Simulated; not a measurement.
# Al2Rb2O4, r2SCAN: a self-consistent calculation at fixed positions

Program: an electronic-structure code (development build), plane waves with its own PAW datasets. The cell is a known structure type with other elements put in, at an estimated volume, with no exact symmetry. It was generated, and needn't be a real material.

## Input

Lengths are in Å, energies in eV and positions fractional. Keys for the starting density, mixing and convergence are left out.

```yaml
crystal:
  lattice:
    - [0.03721425, 4.02454992, 4.03156377]
    - [4.16929962, -0.00598878, 4.0747668]
    - [4.18362477, 4.0820781, -0.02031393]
  atoms:
    - { symbol: Al, position: [0.125892, 0.125878, 0.118644] }
    - { symbol: Al, position: [0.866387, 0.88348, 0.865671] }
    - { symbol: Rb, position: [0.376656, 0.378475, 0.359584] }
    - { symbol: Rb, position: [0.626083, 0.607538, 0.636178] }
    - { symbol: O, position: [0.001216, 0.992678, 0.014135] }
    - { symbol: O, position: [0.503289, 0.996566, 0.013195] }
    - { symbol: O, position: [0.01137, 0.991586, 0.484429] }
    - { symbol: O, position: [0.00433, 0.507496, 0.981421] }
kpoints:
  mp_grid: { grid: [4, 4, 4], shift: [0.0, 0.0, 0.5] }
magnetization:
  spin_polarized: false
scf:
  occupations: { method: fermi_dirac, width: 0.0242 }
  lower_state_search: "off"
hamiltonian:
  pseudopotentials: { kind: paw }
  xc: r2scan
basis:
  ecutwfc: 500
```

## Result

- Free energy: -9922.4550 eV per cell, -1240.3069 eV per atom (its zero depends on the PAW datasets)
- Energy extrapolated to zero smearing: -9922.4550 eV per cell
- Valence electrons: 48
- k-points at the start of the run: 32
- Spin: not polarised

Electrons near each atom are the smooth valence density's integral over a sphere (radii in Å: Al 1.40, Rb 1.40, O 0.95). The spheres may overlap, only waves up to 11 Å⁻¹ are summed, and the values aren't ionic charges.

| Atom | Electrons |
|---|---|
| Al 1 | 4.47 |
| Al 2 | 4.10 |
| Rb 3 | 7.45 |
| Rb 4 | 7.45 |
| O 5 | 5.81 |
| O 6 | 5.86 |
| O 7 | 5.81 |
| O 8 | 5.80 |

Long-wave Fourier components of the smooth valence density, as the integral over the cell of the density times exp(-iG·r), in electrons:

| h k l | d, Å | Re | Im |
|---|---|---|---|
| 0 0 1 | 4.761 | 5.01 | -0.89 |
| 0 1 0 | 4.739 | 3.77 | 0.47 |
| 1 1 1 | 4.728 | -4.15 | -0.16 |
| 1 0 0 | 4.671 | 4.22 | -0.37 |
| 0 1 1 | 4.158 | -0.11 | -1.79 |
| 1 1 0 | 4.063 | 0.76 | 0.53 |
| 1 0 1 | 4.056 | -1.00 | 0.37 |
| 1 1 2 | 2.922 | -8.62 | -0.38 |
| 1 2 1 | 2.914 | -8.56 | -1.13 |
| 1 0 -1 | 2.897 | 8.51 | 0.03 |
| 0 1 -1 | 2.893 | 8.46 | 2.22 |
| 1 -1 0 | 2.885 | 8.42 | -1.07 |
| 2 1 1 | 2.848 | -8.32 | -1.21 |
| 1 2 2 | 2.505 | 12.0 | 1.96 |

This state isn't known to be the ground state.
